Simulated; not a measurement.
# Cl8Be4, PBE: a self-consistent calculation at fixed positions

Program: an electronic-structure code (development build), plane waves with its own PAW datasets. The cell is a slab in vacuum. It was generated, and needn't be a real material.

## Input

Lengths are in Å, energies in eV and positions fractional. Keys for the starting density, mixing and convergence are left out.

```yaml
crystal:
  lattice:
    - [5.229092, 0.0, 0.0]
    - [-2.570249, -9.450688, 0.0]
    - [0.0, 0.0, 15.446984]
  atoms:
    - { symbol: Cl, position: [0.33433, 0.191933, 0.157684] }
    - { symbol: Cl, position: [0.570721, 0.666856, 0.334889] }
    - { symbol: Cl, position: [0.942978, 0.302883, 0.030493] }
    - { symbol: Cl, position: [0.168904, 0.78, 0.211063] }
    - { symbol: Cl, position: [0.470435, 0.538012, 0.12863] }
    - { symbol: Cl, position: [0.733703, 0.024628, 0.301734] }
    - { symbol: Cl, position: [0.76373, 0.939247, 0.066688] }
    - { symbol: Cl, position: [0.991008, 0.416188, 0.2394] }
    - { symbol: Be, position: [0.193298, 0.368758, 0.132503] }
    - { symbol: Be, position: [0.452426, 0.847021, 0.313179] }
    - { symbol: Be, position: [0.068457, 0.109965, 0.041516] }
    - { symbol: Be, position: [0.310794, 0.602391, 0.227001] }
kpoints:
  mp_grid: { grid: [4, 2, 1], shift: [0.0, 0.5, 0.0] }
magnetization:
  spin_polarized: false
scf:
  occupations: { method: fermi_dirac }
  lower_state_search: "off"
hamiltonian:
  pseudopotentials: { kind: paw }
  xc: pbe
basis:
  ecutwfc: 420
```

## Result

- Free energy: -9021.1870 eV per cell, -751.7656 eV per atom (its zero depends on the PAW datasets)
- Energy extrapolated to zero smearing: -9021.1870 eV per cell
- Valence electrons: 64
- k-points at the start of the run: 4
- Spin: not polarised

Electrons near each atom are the smooth valence density's integral over a sphere (radii in Å: Cl 1.28, Be 1.31). The spheres may overlap, only waves up to 11 Å⁻¹ are summed, and the values aren't ionic charges.

| Atom | Electrons |
|---|---|
| Cl 1 | 6.21 |
| Cl 2 | 6.26 |
| Cl 3 | 6.25 |
| Cl 4 | 6.24 |
| Cl 5 | 6.39 |
| Cl 6 | 6.22 |
| Cl 7 | 6.19 |
| Cl 8 | 6.27 |
| Be 9 | 2.67 |
| Be 10 | 2.07 |
| Be 11 | 1.69 |
| Be 12 | 2.45 |

Long-wave Fourier components of the smooth valence density, as its integral over the cell times exp(-iG·r), in electrons:

| h k l | d, Å | Re | Im |
|---|---|---|---|
| 0 0 1 | 15.447 | 20.4 | -46.0 |
| 0 1 0 | 9.451 | -1.48 | -0.46 |
| 0 1 1 | 8.062 | 3.27 | -6.60 |
| 0 1 -1 | 8.062 | -3.72 | -11.4 |
| 0 0 2 | 7.723 | -14.2 | -15.4 |
| 0 1 2 | 5.980 | -4.08 | -4.82 |
| 0 1 -2 | 5.980 | 11.1 | -10.2 |
| 0 0 3 | 5.149 | 2.40 | -0.38 |
| 1 0 0 | 5.046 | 0.04 | 2.46 |
| 1 -1 0 | 5.034 | 1.81 | 18.0 |
| 1 0 1 | 4.796 | 4.04 | 0.97 |
| 1 0 -1 | 4.796 | 6.60 | -3.99 |
| 1 -1 1 | 4.786 | 12.4 | 4.66 |
| 1 -1 -1 | 4.786 | -7.64 | 4.76 |

This state isn't known to be the ground state.
